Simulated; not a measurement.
# Ag2I4, a composed functional: a self-consistent calculation at fixed positions

Program: an electronic-structure code (development build), plane waves with its own PAW datasets. The cell is a known structure type with other elements put in, at an estimated volume. It was generated, and needn't be a real material.

## Input

Lengths are in Å, energies in eV and positions fractional. Keys for the starting density, mixing and convergence are left out.

```yaml
crystal:
  lattice:
    - [0.0, 4.54421, 4.54421]
    - [4.54421, 0.0, 4.54421]
    - [4.54421, 4.54421, 0.0]
  atoms:
    - { symbol: Ag, position: [0.0, 0.0, 0.0] }
    - { symbol: Ag, position: [0.25, 0.25, 0.25] }
    - { symbol: I, position: [0.625, 0.625, 0.625] }
    - { symbol: I, position: [0.125, 0.625, 0.625] }
    - { symbol: I, position: [0.625, 0.625, 0.125] }
    - { symbol: I, position: [0.625, 0.125, 0.625] }
kpoints:
  mp_grid: { grid: [2, 2, 2], shift: [0, 0, 0] }
magnetization:
  spin_polarized: false
scf:
  occupations: { method: fermi_dirac }
hamiltonian:
  pseudopotentials: { kind: paw }
  xc:
    exchange: pbe
    correlation: pbe
    exx: [{ coeff: 0.338, omega: 0.799 }, { coeff: 0.049 }]
basis:
  ecutwfc: 420
```

## Result

The hybrid ran on the mesh above. Its free energy and density were then corrected to a 4×4×4 mesh, by adding the change that a PBE run showed between the two meshes.

- Free energy: -45258.3993 eV per cell, -7543.0665 eV per atom (its zero depends on the PAW datasets)
- Valence electrons: 106
- k-points at the start of the run: 3
- Spin: not polarised

Electrons near each atom are the smooth valence density's integral over a sphere (radii in Å: Ag 1.40, I 1.40). The spheres may overlap, only waves up to 11 Å⁻¹ are summed, and the values aren't ionic charges.

| Atom | Electrons |
|---|---|
| Ag 1 | 17.71 |
| Ag 2 | 17.71 |
| I 3 | 15.03 |
| I 4 | 15.03 |
| I 5 | 15.03 |
| I 6 | 15.03 |

Long-wave Fourier components of the smooth valence density, as its integral over the cell times exp(-iG·r), in electrons:

| h k l | d, Å | Re | Im |
|---|---|---|---|
| 0 0 1 | 5.247 | -3.46 | 3.46 |
| 0 1 0 | 5.247 | -3.46 | 3.46 |
| 1 0 0 | 5.247 | -3.46 | 3.46 |
| 1 1 1 | 5.247 | -3.46 | -3.46 |
| 0 1 -1 | 3.213 | 26.4 | 0.00 |
| 1 0 -1 | 3.213 | 26.4 | 0.00 |
| 1 1 2 | 3.213 | 26.4 | 0.00 |
| 1 2 1 | 3.213 | 26.4 | 0.00 |
| 1 -1 0 | 3.213 | 26.4 | 0.00 |
| 2 1 1 | 3.213 | 26.4 | 0.00 |
| 0 1 2 | 2.740 | 25.0 | 25.0 |
| 0 2 1 | 2.740 | 25.0 | 25.0 |
| 1 0 2 | 2.740 | 25.0 | 25.0 |
| 1 2 2 | 2.740 | 25.0 | -25.0 |

This state isn't known to be the ground state.
